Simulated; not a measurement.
# LiSr2OsO6, a composed functional: a self-consistent calculation at fixed positions

Program: an electronic-structure code (development build), plane waves with its own PAW datasets. The cell is a slab in vacuum. It was generated, and needn't be a real material.

## Input

Lengths are in Å, energies in eV and positions fractional. Keys for the starting density, mixing and convergence are left out.

```yaml
crystal:
  lattice:
    - [5.651521, 0.0, 0.0]
    - [2.739663, 4.779068, 0.0]
    - [0.0, 0.0, 20.43145305]
  atoms:
    - { symbol: Li, position: [0.678965, 0.601014, 0.48438407] }
    - { symbol: Sr, position: [0.286812, 0.290106, 0.42382332] }
    - { symbol: Sr, position: [0.014178, 0.992442, 0.535249] }
    - { symbol: Os, position: [0.298577, 0.344621, 0.58397477] }
    - { symbol: O, position: [0.498798, 0.461637, 0.54118511] }
    - { symbol: O, position: [0.781805, 0.327341, 0.42437767] }
    - { symbol: O, position: [0.778311, 0.843857, 0.42224746] }
    - { symbol: O, position: [0.46089, 0.965875, 0.53669074] }
    - { symbol: O, position: [0.262939, 0.781514, 0.41602523] }
    - { symbol: O, position: [0.026209, 0.429216, 0.53727638] }
kpoints:
  mp_grid: { grid: [4, 4, 1], shift: [0.5, 0.0, 0.0] }
magnetization:
  spin_polarized: false
scf:
  occupations: { method: fermi_dirac }
  lower_state_search: "off"
hamiltonian:
  pseudopotentials: { kind: paw }
  xc: { exchange: r2scan, correlation: pbesol }
efield:
  axis: 3
  dipole_correction: true
basis:
  ecutwfc: 500
```

## Result

- Free energy: -22150.5181 eV per cell, -2215.0518 eV per atom (its zero depends on the PAW datasets)
- Energy extrapolated to zero smearing: -22150.3545 eV per cell
- Valence electrons: 75
- k-points at the start of the run: 8
- Spin: not polarised

Electrons near each atom are the smooth valence density's integral over a sphere (radii in Å: Li 1.40, Sr 1.40, Os 1.40, O 0.95). The spheres may overlap, only waves up to 11 Å⁻¹ are summed, and the values aren't ionic charges.

| Atom | Electrons |
|---|---|
| Li 1 | 3.89 |
| Sr 2 | 7.95 |
| Sr 3 | 8.03 |
| Os 4 | 15.80 |
| O 5 | 5.73 |
| O 6 | 5.40 |
| O 7 | 5.34 |
| O 8 | 5.59 |
| O 9 | 5.33 |
| O 10 | 5.93 |

Long-wave Fourier components of the smooth valence density, as its integral over the cell times exp(-iG·r), in electrons:

| h k l | d, Å | Re | Im |
|---|---|---|---|
| 0 0 1 | 20.431 | -67.9 | 0.93 |
| 0 0 2 | 10.216 | 48.9 | -2.15 |
| 0 0 3 | 6.811 | -24.1 | 4.10 |
| 0 0 4 | 5.108 | 0.57 | -7.05 |
| 1 0 0 | 4.903 | -3.31 | -14.1 |
| 1 1 0 | 4.826 | -6.70 | 6.46 |
| 0 1 0 | 4.779 | -6.90 | -12.4 |
| 1 0 1 | 4.768 | 8.90 | 10.2 |
| 1 0 -1 | 4.768 | -3.34 | 13.7 |
| 1 1 1 | 4.697 | 2.12 | -8.42 |
| 1 1 -1 | 4.697 | 9.25 | -1.43 |
| 0 1 1 | 4.654 | 11.3 | 7.70 |
| 0 1 -1 | 4.654 | 0.50 | 14.0 |
| 1 0 2 | 4.420 | -11.8 | -3.48 |

This state isn't known to be the ground state.
